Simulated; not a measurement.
# NaFeO2, a composed functional: a self-consistent calculation at fixed positions

Program: an electronic-structure code (development build), plane waves with its own PAW datasets. The cell matches entry 1010644 of the Crystallography Open Database, at 0.976 times its volume per atom.

## Input

Lengths are in Å, energies in eV and positions fractional. Keys for the starting density, mixing and convergence are left out.

```yaml
crystal:
  lattice:
    - [5.54576853, 0.0, 0.0]
    - [4.7371181, 2.88361114, 0.0]
    - [4.7371181, 1.32842486, 2.55939698]
  atoms:
    - { symbol: Na, position: [0.0, 0.0, 0.0] }
    - { symbol: Fe, position: [0.5, 0.5, 0.5] }
    - { symbol: O, position: [0.222, 0.222, 0.222] }
    - { symbol: O, position: [0.778, 0.778, 0.778] }
kpoints:
  mp_grid: { grid: [7, 7, 7], shift: [0.5, 0.5, 0.5] }
magnetization:
  spin_polarized: false
scf:
  occupations: { method: fermi_dirac, width: 0.021 }
  lower_state_search: "off"
hamiltonian:
  pseudopotentials: { kind: paw }
  xc: { exchange: r2scan, correlation: pbe }
basis:
  ecutwfc: 500
```

## Result

- Free energy: -7111.8312 eV per cell, -1777.9578 eV per atom (its zero depends on the PAW datasets)
- Energy extrapolated to zero smearing: -7111.8276 eV per cell
- Valence electrons: 37
- k-points at the start of the run: 44
- Spin: not polarised

Electrons near each atom are the smooth valence density's integral over a sphere (radii in Å: Na 1.40, Fe 1.40, O 0.95). The spheres may overlap, only waves up to 11 Å⁻¹ are summed, and the values aren't ionic charges.

| Atom | Electrons |
|---|---|
| Na 1 | 8.39 |
| Fe 2 | 16.75 |
| O 3 | 5.76 |
| O 4 | 5.76 |

Long-wave Fourier components of the smooth valence density, as its integral over the cell times exp(-iG·r), in electrons:

| h k l | d, Å | Re | Im |
|---|---|---|---|
| 1 1 1 | 5.269 | -11.7 | 0.00 |
| 2 2 2 | 2.635 | 12.6 | 0.00 |
| 0 0 1 | 2.559 | -2.67 | 0.00 |
| 0 1 0 | 2.559 | -2.67 | 0.00 |
| 1 0 0 | 2.559 | -2.67 | 0.00 |
| 0 1 1 | 2.464 | 8.83 | 0.00 |
| 1 1 0 | 2.464 | 8.83 | 0.00 |
| 1 0 1 | 2.464 | 8.83 | 0.00 |
| 1 2 1 | 2.168 | 19.9 | 0.00 |
| 1 1 2 | 2.168 | 19.9 | 0.00 |
| 2 1 1 | 2.168 | 19.9 | 0.00 |
| 2 2 1 | 2.005 | 1.54 | 0.00 |
| 1 2 2 | 2.005 | 1.54 | 0.00 |
| 2 1 2 | 2.005 | 1.54 | 0.00 |

This state isn't known to be the ground state.
